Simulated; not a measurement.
# NaH4As3, PBE: a self-consistent calculation at fixed positions

Program: an electronic-structure code (development build), plane waves with its own PAW datasets. The cell is a known structure type with other elements put in, at an estimated volume. It was generated, and needn't be a real material.

## Input

Lengths are in Å, energies in eV and positions fractional. Keys for the starting density, mixing and convergence are left out.

```yaml
crystal:
  lattice:
    - [1.864165, 3.228823, 0.0]
    - [-1.864165, 3.228823, 0.0]
    - [0.0, -2.152549, 9.396572]
  atoms:
    - { symbol: Na, position: [0.5, 0.5, 0.5] }
    - { symbol: H, position: [0.09568, 0.09568, 0.28704] }
    - { symbol: H, position: [0.90432, 0.90432, 0.71296] }
    - { symbol: H, position: [0.29908, 0.29908, 0.89724] }
    - { symbol: H, position: [0.70092, 0.70092, 0.10276] }
    - { symbol: As, position: [0.22053, 0.22053, 0.66159] }
    - { symbol: As, position: [0.77947, 0.77947, 0.33841] }
    - { symbol: As, position: [0.0, 0.0, 0.0] }
kpoints:
  mp_grid: { grid: [6, 6, 2], shift: [0.5, 0.5, 0.5] }
magnetization:
  spin_polarized: false
scf:
  occupations: { method: fermi_dirac }
  lower_state_search: "off"
hamiltonian:
  pseudopotentials: { kind: paw }
  xc: pbe
basis:
  ecutwfc: 420
```

## Result

- Free energy: -16111.2655 eV per cell, -2013.9082 eV per atom (its zero depends on the PAW datasets)
- Energy extrapolated to zero smearing: -16111.1915 eV per cell
- Valence electrons: 58
- k-points at the start of the run: 21
- Spin: not polarised

Electrons near each atom are the smooth valence density's integral over a sphere (radii in Å: Na 1.40, H 0.66, As 1.40). The spheres may overlap, only waves up to 11 Å⁻¹ are summed, and the values aren't ionic charges.

| Atom | Electrons |
|---|---|
| Na 1 | 8.70 |
| H 2 | 0.50 |
| H 3 | 0.50 |
| H 4 | 0.50 |
| H 5 | 0.50 |
| As 6 | 13.79 |
| As 7 | 13.79 |
| As 8 | 13.49 |

Long-wave Fourier components of the smooth valence density, as its integral over the cell times exp(-iG·r), in electrons:

| h k l | d, Å | Re | Im |
|---|---|---|---|
| 0 0 1 | 9.397 | -8.32 | 0.00 |
| 0 0 2 | 4.698 | 8.01 | 0.00 |
| 0 1 0 | 3.208 | 8.06 | 0.00 |
| 1 1 -1 | 3.208 | 8.06 | 0.00 |
| 1 0 0 | 3.208 | 8.06 | 0.00 |
| 0 1 -1 | 3.147 | -2.82 | 0.00 |
| 1 1 0 | 3.147 | -2.81 | 0.00 |
| 1 0 -1 | 3.147 | -2.82 | 0.00 |
| 0 0 3 | 3.132 | 24.2 | 0.00 |
| 0 1 1 | 2.935 | 30.3 | 0.00 |
| 1 1 -2 | 2.935 | 30.3 | 0.00 |
| 1 0 1 | 2.935 | 30.3 | 0.00 |
| 0 1 -2 | 2.802 | 16.0 | 0.00 |
| 1 0 -2 | 2.802 | 16.0 | 0.00 |

This state isn't known to be the ground state.
